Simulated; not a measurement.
# Mn2F6, r2SCAN: a self-consistent calculation at fixed positions

Program: an electronic-structure code (development build), plane waves with its own PAW datasets. The cell is a known structure type with other elements put in, then strained and with its atoms displaced. It was generated, and needn't be a real material.

## Input

Lengths are in Å, energies in eV and positions fractional. Keys for the starting density, mixing and convergence are left out.

```yaml
crystal:
  lattice:
    - [5.501972, -0.155965, -0.07402]
    - [-2.886056, 4.681477, 0.001438]
    - [0.024072, -3.105604, 4.767557]
  atoms:
    - { symbol: Mn, position: [0.503805, 0.009685, 0.505453], spin: 4.5 }
    - { symbol: Mn, position: [0.997433, 0.994001, 0.997546], spin: 4.5 }
    - { symbol: F, position: [0.342825, 0.482409, 0.249952] }
    - { symbol: F, position: [0.763396, 0.104295, 0.241883] }
    - { symbol: F, position: [0.139195, 0.89738, 0.250441] }
    - { symbol: F, position: [0.653119, 0.522112, 0.762636] }
    - { symbol: F, position: [0.243422, 0.89858, 0.760284] }
    - { symbol: F, position: [0.869305, 0.108484, 0.761257] }
kpoints:
  mp_grid: { grid: [4, 5, 4], shift: [0.0, 0.0, 0.5] }
magnetization:
  spin_polarized: true
scf:
  occupations: { method: fermi_dirac }
hamiltonian:
  pseudopotentials: { kind: paw }
  xc: r2scan
basis:
  ecutwfc: 500
```

## Result

- Free energy: -12670.7125 eV per cell, -1583.8391 eV per atom (its zero depends on the PAW datasets)
- Energy extrapolated to zero smearing: -12670.6942 eV per cell
- Valence electrons: 72
- k-points at the start of the run: 40
- Spin: collinear
- Total spin moment of the cell: about 8.0 μB

Electrons near each atom are the smooth valence density's integral over a sphere (radii in Å: Mn 1.40, F 0.96). The spheres may overlap, only waves up to 11 Å⁻¹ are summed, and the values aren't ionic charges. The spin moments are the program's own, from other spheres that don't overlap.

| Atom | Electrons | Spin moment, μB |
|---|---|---|
| Mn 1 | 13.86 | 3.91 |
| Mn 2 | 14.60 | 3.12 |
| F 3 | 6.70 | 0.01 |
| F 4 | 6.69 | -0.01 |
| F 5 | 6.68 | -0.01 |
| F 6 | 6.72 | 0.02 |
| F 7 | 6.69 | 0.00 |
| F 8 | 6.68 | 0.00 |

Long-wave Fourier components of the smooth valence density, as its integral over the cell times exp(-iG·r), in electrons:

| h k l | d, Å | Re | Im |
|---|---|---|---|
| 0 0 1 | 4.742 | 1.66 | 0.54 |
| 1 -1 0 | 4.605 | 2.10 | -0.38 |
| 0 1 -1 | 4.396 | 1.76 | 0.44 |
| 1 0 0 | 4.337 | 2.02 | 0.13 |
| 1 -1 1 | 3.973 | 30.0 | 0.20 |
| 1 0 -1 | 3.920 | 29.9 | 0.91 |
| 0 1 0 | 3.832 | 29.8 | -0.36 |
| 1 -1 -1 | 2.888 | 13.4 | 0.18 |
| 0 1 -2 | 2.836 | 13.6 | 0.30 |
| 1 0 1 | 2.771 | 13.2 | 0.17 |
| 2 -1 0 | 2.747 | 5.43 | 0.75 |
| 1 -2 1 | 2.745 | 6.13 | 0.39 |
| 1 1 -1 | 2.613 | 4.78 | -0.30 |
| 1 0 -2 | 2.455 | -1.68 | -0.25 |

This state isn't known to be the ground state.
